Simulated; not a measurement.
# CFH3, PBE: a self-consistent calculation at fixed positions

Program: an electronic-structure code (development build), plane waves with its own PAW datasets. The system is an isolated atom, molecule or cluster in a periodic box.

## Input

Lengths are in Å, energies in eV and positions fractional. Keys for the starting density, mixing and convergence are left out.

```yaml
crystal:
  lattice:
    - [12.089851, 0.0, 0.0]
    - [0.0, 12.512696, 0.0]
    - [0.0, 0.0, 12.074932]
  atoms:
    - { symbol: C, position: [0.491144308, 0.521048585, 0.505411321] }
    - { symbol: F, position: [0.52303738, 0.419827454, 0.522633149] }
    - { symbol: H, position: [0.461844044, 0.530214797, 0.435047845] }
    - { symbol: H, position: [0.434510988, 0.536396317, 0.564952155] }
    - { symbol: H, position: [0.565489012, 0.580172546, 0.529862384] }
kpoints:
  mp_grid: { grid: [1, 1, 1], shift: [0.0, 0.0, 0.0] }
magnetization:
  spin_polarized: false
scf:
  occupations: { method: cold, width: 0.0256 }
  lower_state_search: "off"
hamiltonian:
  pseudopotentials: { kind: paw }
  xc: pbe
basis:
  ecutwfc: 420
```

## Result

- Free energy: -1105.9056 eV per cell, -221.1811 eV per atom (its zero depends on the PAW datasets)
- Energy extrapolated to zero smearing: -1105.9056 eV per cell
- Valence electrons: 14
- k-points at the start of the run: 1
- Spin: not polarised

Electrons near each atom are the smooth valence density's integral over a sphere (radii in Å: C 1.06, F 0.96, H 0.66). The spheres may overlap, only waves up to 11 Å⁻¹ are summed, and the values aren't ionic charges.

| Atom | Electrons |
|---|---|
| C 1 | 5.14 |
| F 2 | 6.87 |
| H 3 | 1.12 |
| H 4 | 1.00 |
| H 5 | 0.77 |

Long-wave Fourier components of the smooth valence density, as its integral over the cell times exp(-iG·r), in electrons:

| h k l | d, Å | Re | Im |
|---|---|---|---|
| 0 1 0 | 12.513 | -12.6 | -2.07 |
| 1 0 0 | 12.090 | -13.4 | 0.60 |
| 0 0 1 | 12.075 | -13.4 | 1.31 |
| 1 1 0 | 8.694 | 12.5 | 1.63 |
| 1 -1 0 | 8.694 | 11.6 | -2.50 |
| 0 1 1 | 8.689 | 12.4 | 0.91 |
| 0 1 -1 | 8.689 | 11.7 | 3.18 |
| 1 0 1 | 8.543 | 12.7 | -1.86 |
| 1 0 -1 | 8.543 | 13.0 | 0.62 |
| 1 1 1 | 7.056 | -12.3 | -0.45 |
| 1 1 -1 | 7.056 | -11.8 | -2.71 |
| 1 -1 1 | 7.056 | -10.6 | 3.52 |
| 1 -1 -1 | 7.056 | -11.6 | 1.48 |
| 0 2 0 | 6.256 | 8.94 | 3.30 |

This state isn't known to be the ground state.
